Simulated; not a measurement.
# Eu4Pd4Ge4, r2SCAN: a self-consistent calculation at fixed positions

Program: an electronic-structure code (development build), plane waves with its own PAW datasets. The cell is strained, with displaced atoms. It was generated, and needn't be a real material.

## Input

Lengths are in Å, energies in eV and positions fractional. Keys for the starting density, mixing and convergence are left out.

```yaml
crystal:
  lattice:
    - [6.20572, 0.023095, 0.016974]
    - [0.022927, 6.117946, 0.04279]
    - [-2.461563, 0.039698, 6.991589]
  atoms:
    - { symbol: Eu, position: [0.304855, 0.167501, 0.112068] }
    - { symbol: Eu, position: [0.17626, 0.621499, 0.420066] }
    - { symbol: Eu, position: [0.693108, 0.852583, 0.911706] }
    - { symbol: Eu, position: [0.849712, 0.360978, 0.638449] }
    - { symbol: Pd, position: [0.910559, 0.11482, 0.312432] }
    - { symbol: Pd, position: [0.536677, 0.558549, 0.13784] }
    - { symbol: Pd, position: [0.044542, 0.891587, 0.661933] }
    - { symbol: Pd, position: [0.445957, 0.429001, 0.821031] }
    - { symbol: Ge, position: [0.306716, 0.123131, 0.545961] }
    - { symbol: Ge, position: [0.197869, 0.606847, 0.951878] }
    - { symbol: Ge, position: [0.657863, 0.81656, 0.437223] }
    - { symbol: Ge, position: [0.774296, 0.304837, 0.04501] }
kpoints:
  mp_grid: { grid: [3, 3, 3], shift: [0.5, 0.5, 0.5] }
magnetization:
  spin_polarized: false
scf:
  occupations: { method: fermi_dirac }
  lower_state_search: standard
hamiltonian:
  pseudopotentials: { kind: paw }
  xc: r2scan
basis:
  ecutwfc: 500
```

## Result

- Free energy: -80252.6922 eV per cell, -6687.7243 eV per atom (its zero depends on the PAW datasets)
- Energy extrapolated to zero smearing: -80252.4049 eV per cell
- Valence electrons: 196
- k-points at the start of the run: 14
- Spin: not polarised

Electrons near each atom are the smooth valence density's integral over a sphere (radii in Å: Eu 1.40, Pd 1.40, Ge 1.40). The spheres may overlap, only waves up to 11 Å⁻¹ are summed, and the values aren't ionic charges.

| Atom | Electrons |
|---|---|
| Eu 1 | 14.75 |
| Eu 2 | 14.72 |
| Eu 3 | 14.68 |
| Eu 4 | 14.73 |
| Pd 5 | 17.57 |
| Pd 6 | 17.92 |
| Pd 7 | 17.46 |
| Pd 8 | 17.76 |
| Ge 9 | 13.00 |
| Ge 10 | 13.55 |
| Ge 11 | 12.93 |
| Ge 12 | 13.59 |

Long-wave Fourier components of the smooth valence density, as its integral over the cell times exp(-iG·r), in electrons:

| h k l | d, Å | Re | Im |
|---|---|---|---|
| 0 0 1 | 6.998 | 4.59 | 2.52 |
| 0 1 0 | 6.117 | -8.82 | -5.08 |
| 1 0 0 | 5.859 | -2.10 | 0.42 |
| 1 0 -1 | 5.466 | -34.9 | 1.38 |
| 0 1 1 | 4.638 | -32.3 | -12.5 |
| 0 1 -1 | 4.574 | -18.5 | -2.37 |
| 1 1 0 | 4.256 | 24.5 | 5.18 |
| 1 -1 0 | 4.207 | 21.5 | 9.92 |
| 1 -1 -1 | 4.076 | -12.0 | 6.06 |
| 1 1 -1 | 4.076 | 23.6 | 6.98 |
| 1 0 1 | 3.903 | -22.7 | 9.11 |
| 1 0 -2 | 3.566 | -2.89 | -2.98 |
| 0 0 2 | 3.499 | 19.1 | -5.59 |
| 1 1 1 | 3.314 | -4.02 | 6.69 |

This state isn't known to be the ground state.
